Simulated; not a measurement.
# Ba4Ge2S8, r2SCAN: a self-consistent calculation at fixed positions

Program: an electronic-structure code (development build), plane waves with its own PAW datasets. The cell is a known structure type with other elements put in, at an estimated volume. It was generated, and needn't be a real material.

## Input

Lengths are in Å, energies in eV and positions fractional. Keys for the starting density, mixing and convergence are left out.

```yaml
crystal:
  lattice:
    - [6.748634, 0.0, 0.0]
    - [0.0, 6.843171, 0.0]
    - [-2.900886, 0.0, 8.360731]
  atoms:
    - { symbol: Ba, position: [0.2854, 0.25, 0.07688] }
    - { symbol: Ba, position: [0.7146, 0.75, 0.92312] }
    - { symbol: Ba, position: [0.21266, 0.25, 0.5458] }
    - { symbol: Ba, position: [0.78734, 0.75, 0.4542] }
    - { symbol: Ge, position: [0.79291, 0.25, 0.71097] }
    - { symbol: Ge, position: [0.20709, 0.75, 0.28903] }
    - { symbol: S, position: [0.63161, 0.25, 0.44204] }
    - { symbol: S, position: [0.36839, 0.75, 0.55796] }
    - { symbol: S, position: [0.98951, 0.49117, 0.22706] }
    - { symbol: S, position: [0.01049, 0.99117, 0.77294] }
    - { symbol: S, position: [0.01049, 0.50883, 0.77294] }
    - { symbol: S, position: [0.98951, 0.00883, 0.22706] }
    - { symbol: S, position: [0.5857, 0.25, 0.86643] }
    - { symbol: S, position: [0.4143, 0.75, 0.13357] }
kpoints:
  mp_grid: { grid: [3, 3, 2], shift: [0.5, 0.0, 0.5] }
magnetization:
  spin_polarized: false
scf:
  occupations: { method: fermi_dirac }
  lower_state_search: "off"
hamiltonian:
  pseudopotentials: { kind: paw }
  xc: r2scan
total_charge: -2
basis:
  ecutwfc: 500
```

## Result

- Free energy: -39716.7163 eV per cell, -2836.9083 eV per atom (its zero depends on the PAW datasets)
- Energy extrapolated to zero smearing: -39716.6197 eV per cell
- Valence electrons: 118
- k-points at the start of the run: 6
- Spin: not polarised

Electrons near each atom are the smooth valence density's integral over a sphere (radii in Å: Ba 1.40, Ge 1.40, S 1.32). The spheres may overlap, only waves up to 11 Å⁻¹ are summed, and the values aren't ionic charges.

| Atom | Electrons |
|---|---|
| Ba 1 | 7.37 |
| Ba 2 | 7.37 |
| Ba 3 | 7.39 |
| Ba 4 | 7.39 |
| Ge 5 | 13.42 |
| Ge 6 | 13.42 |
| S 7 | 5.39 |
| S 8 | 5.39 |
| S 9 | 5.45 |
| S 10 | 5.45 |
| S 11 | 5.45 |
| S 12 | 5.45 |
| S 13 | 5.42 |
| S 14 | 5.42 |

Long-wave Fourier components of the smooth valence density, as its integral over the cell times exp(-iG·r), in electrons:

| h k l | d, Å | Re | Im |
|---|---|---|---|
| 0 0 1 | 8.361 | -7.37 | 0.00 |
| 1 0 0 | 6.376 | 11.6 | 0.00 |
| 1 0 -1 | 6.131 | 21.5 | 0.00 |
| 0 1 1 | 5.295 | 23.6 | 0.00 |
| 0 1 -1 | 5.295 | -23.6 | 0.00 |
| 1 1 0 | 4.665 | 10.0 | 0.00 |
| 1 -1 0 | 4.665 | -10.0 | 0.00 |
| 1 1 -1 | 4.566 | -11.0 | 0.00 |
| 1 -1 -1 | 4.566 | 11.0 | 0.00 |
| 1 0 1 | 4.419 | -26.4 | 0.00 |
| 0 0 2 | 4.180 | -14.9 | 0.00 |
| 1 0 -2 | 4.180 | -11.3 | 0.00 |
| 1 1 1 | 3.712 | -3.48 | 0.00 |
| 1 -1 1 | 3.712 | 3.48 | 0.00 |

This state isn't known to be the ground state.
